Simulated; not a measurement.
# Ca2Al4Ge4, a composed functional: a self-consistent calculation at fixed positions

Program: an electronic-structure code (development build), plane waves with its own PAW datasets. The cell is a slab in vacuum. It was generated, and needn't be a real material.

## Input

Lengths are in Å, energies in eV and positions fractional. Keys for the starting density, mixing and convergence are left out.

```yaml
crystal:
  lattice:
    - [4.190438, 0.0, 0.0]
    - [-0.008659, 7.118101, 0.0]
    - [0.0, 0.0, 23.10712005]
  atoms:
    - { symbol: Ca, position: [0.248587, 0.991834, 0.41953897] }
    - { symbol: Ca, position: [0.675883, 0.978585, 0.57287754] }
    - { symbol: Al, position: [0.755916, 0.627177, 0.36785199] }
    - { symbol: Al, position: [0.176971, 0.634751, 0.5204182] }
    - { symbol: Al, position: [0.714658, 0.362872, 0.46529123] }
    - { symbol: Al, position: [0.150527, 0.367025, 0.62858478] }
    - { symbol: Ge, position: [0.748801, 0.260466, 0.36928545] }
    - { symbol: Ge, position: [0.154368, 0.25836, 0.52395823] }
    - { symbol: Ge, position: [0.710493, 0.743426, 0.47551833] }
    - { symbol: Ge, position: [0.172469, 0.732972, 0.63214801] }
kpoints:
  mp_grid: { grid: [4, 3, 1], shift: [0.5, 0.5, 0.0] }
magnetization:
  spin_polarized: false
scf:
  occupations: { method: fermi_dirac }
  lower_state_search: "off"
hamiltonian:
  pseudopotentials: { kind: paw }
  xc:
    exchange: { pbe: { weight: 1.0, kappa: 1.28, mu: 0.2217 } }
    correlation: pbesol
efield:
  axis: 3
  dipole_correction: true
basis:
  ecutwfc: 420
```

## Result

- Free energy: -23040.9366 eV per cell, -2304.0937 eV per atom (its zero depends on the PAW datasets)
- Energy extrapolated to zero smearing: -23040.8373 eV per cell
- Valence electrons: 88
- k-points at the start of the run: 6
- Spin: not polarised

Electrons near each atom are the smooth valence density's integral over a sphere (radii in Å: Ca 1.40, Al 1.40, Ge 1.40). The spheres may overlap, only waves up to 11 Å⁻¹ are summed, and the values aren't ionic charges.

| Atom | Electrons |
|---|---|
| Ca 1 | 8.44 |
| Ca 2 | 8.46 |
| Al 3 | 1.81 |
| Al 4 | 2.16 |
| Al 5 | 2.18 |
| Al 6 | 1.82 |
| Ge 7 | 12.88 |
| Ge 8 | 13.11 |
| Ge 9 | 13.24 |
| Ge 10 | 12.74 |

Long-wave Fourier components of the smooth valence density, as its integral over the cell times exp(-iG·r), in electrons:

| h k l | d, Å | Re | Im |
|---|---|---|---|
| 0 0 1 | 23.107 | -73.4 | -0.68 |
| 0 0 2 | 11.554 | 39.1 | 1.07 |
| 0 0 3 | 7.702 | -5.66 | -0.98 |
| 0 1 0 | 7.118 | 7.81 | 1.48 |
| 0 1 1 | 6.803 | -21.2 | -1.85 |
| 0 1 -1 | 6.803 | 6.04 | -0.62 |
| 0 1 2 | 6.060 | 22.4 | 1.46 |
| 0 1 -2 | 6.060 | -10.0 | -0.11 |
| 0 0 4 | 5.777 | -10.4 | 0.39 |
| 0 1 3 | 5.228 | -7.08 | -0.48 |
| 0 1 -3 | 5.228 | 2.04 | 0.17 |
| 0 0 5 | 4.621 | 6.59 | 0.57 |
| 0 1 4 | 4.486 | -18.2 | -0.70 |
| 0 1 -4 | 4.486 | 11.5 | 0.51 |

This state isn't known to be the ground state.
